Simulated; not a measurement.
# P2Ni2Y, r2SCAN: a self-consistent calculation at fixed positions

Program: an electronic-structure code (development build), plane waves with its own PAW datasets. The cell is strained, with displaced atoms. It was generated, and needn't be a real material.

## Input

Lengths are in Å, energies in eV and positions fractional. Keys for the starting density, mixing and convergence are left out.

```yaml
crystal:
  lattice:
    - [-0.041678, 3.915855, -0.053254]
    - [3.976183, -0.041678, -0.062754]
    - [2.04313, 2.001478, -4.882753]
  atoms:
    - { symbol: P, position: [0.359556, 0.419646, 0.238068] }
    - { symbol: P, position: [0.61483, 0.595963, 0.740434] }
    - { symbol: Ni, position: [0.767017, 0.283133, 0.487476] }
    - { symbol: Ni, position: [0.272858, 0.759355, 0.505009] }
    - { symbol: "Y", position: [0.009744, 0.952693, 0.011514] }
kpoints:
  mp_grid: { grid: [5, 5, 4], shift: [0.0, 0.0, 0.0] }
magnetization:
  spin_polarized: false
scf:
  occupations: { method: fermi_dirac }
  lower_state_search: "off"
hamiltonian:
  pseudopotentials: { kind: paw }
  xc: r2scan
basis:
  ecutwfc: 500
```

## Result

- Free energy: -17073.4113 eV per cell, -3414.6823 eV per atom (its zero depends on the PAW datasets)
- Energy extrapolated to zero smearing: -17073.3775 eV per cell
- Valence electrons: 57
- k-points at the start of the run: 51
- Spin: not polarised

Electrons near each atom are the smooth valence density's integral over a sphere (radii in Å: P 1.39, Ni 1.38, Y 1.40). The spheres may overlap, only waves up to 11 Å⁻¹ are summed, and the values aren't ionic charges.

| Atom | Electrons |
|---|---|
| P 1 | 4.97 |
| P 2 | 5.02 |
| Ni 3 | 18.10 |
| Ni 4 | 18.02 |
| Y 5 | 8.93 |

Long-wave Fourier components of the smooth valence density, as the integral over the cell of the density times exp(-iG·r), in electrons:

| h k l | d, Å | Re | Im |
|---|---|---|---|
| 0 0 1 | 4.822 | -24.1 | -1.33 |
| 0 1 1 | 3.716 | 4.21 | 1.38 |
| 1 0 1 | 3.662 | 4.92 | -1.64 |
| 0 1 0 | 3.634 | -0.38 | 2.42 |
| 1 0 0 | 3.592 | 2.35 | -0.61 |
| 1 -1 0 | 2.820 | -19.0 | -1.53 |
| 1 1 1 | 2.759 | -18.1 | 7.23 |
| 0 1 2 | 2.539 | 7.02 | 0.74 |
| 1 0 2 | 2.518 | 2.34 | -0.27 |
| 0 1 -1 | 2.461 | 7.91 | 0.81 |
| 1 0 -1 | 2.451 | 4.48 | 0.19 |
| 1 1 2 | 2.439 | 27.3 | -4.88 |
| 1 -1 -1 | 2.437 | 27.6 | -1.54 |
| 1 -1 1 | 2.431 | 28.1 | -0.79 |

This state isn't known to be the ground state. Spin polarisation was switched off, and a magnetic state may lie much lower.
